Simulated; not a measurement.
# H2Hf, PBE: a self-consistent calculation at fixed positions

Program: an electronic-structure code (development build), plane waves with its own PAW datasets. The cell matches entry 2310961 of the Crystallography Open Database, at 1.001 times its volume per atom.

## Input

Lengths are in Å, energies in eV and positions fractional. Keys for the starting density, mixing and convergence are left out.

```yaml
crystal:
  lattice:
    - [-1.739625, 1.739625, 2.181283]
    - [1.739625, -1.739625, 2.181283]
    - [1.739625, 1.739625, -2.181283]
  atoms:
    - { symbol: H, position: [0.75, 0.25, 0.5] }
    - { symbol: H, position: [0.25, 0.75, 0.5] }
    - { symbol: Hf, position: [0.0, 0.0, 0.0] }
kpoints:
  mp_grid: { grid: [7, 7, 7], shift: [0.5, 0.5, 0.5] }
magnetization:
  spin_polarized: false
scf:
  occupations: { method: fermi_dirac }
  lower_state_search: "off"
hamiltonian:
  pseudopotentials: { kind: paw }
  xc: pbe
basis:
  ecutwfc: 420
```

## Result

- Free energy: -15754.5320 eV per cell, -5251.5107 eV per atom (its zero depends on the PAW datasets)
- Energy extrapolated to zero smearing: -15754.5227 eV per cell
- Valence electrons: 28
- k-points at the start of the run: 40
- Spin: not polarised

Electrons near each atom are the smooth valence density's integral over a sphere (radii in Å: H 0.66, Hf 1.40). The spheres may overlap, only waves up to 11 Å⁻¹ are summed, and the values aren't ionic charges.

| Atom | Electrons |
|---|---|
| H 1 | 0.74 |
| H 2 | 0.74 |
| Hf 3 | 24.14 |

Long-wave Fourier components of the smooth valence density, as its integral over the cell times exp(-iG·r), in electrons:

| h k l | d, Å | Re | Im |
|---|---|---|---|
| 0 1 0 | 2.720 | 16.2 | 0.00 |
| 0 1 -1 | 2.720 | 16.2 | 0.00 |
| 1 0 0 | 2.720 | 16.2 | 0.00 |
| 1 0 -1 | 2.720 | 16.2 | 0.00 |
| 0 0 1 | 2.460 | 13.8 | 0.00 |
| 1 -1 0 | 2.460 | 13.8 | 0.00 |
| 1 1 -1 | 2.181 | 12.3 | 0.00 |
| 1 -1 -1 | 1.740 | 10.8 | 0.00 |
| 1 -1 1 | 1.740 | 10.8 | 0.00 |
| 0 2 -1 | 1.632 | 9.83 | 0.00 |
| 1 1 0 | 1.632 | 9.83 | 0.00 |
| 1 1 -2 | 1.632 | 9.83 | 0.00 |
| 2 0 -1 | 1.632 | 9.83 | 0.00 |
| 0 1 1 | 1.466 | 7.47 | 0.00 |

This state isn't known to be the ground state.
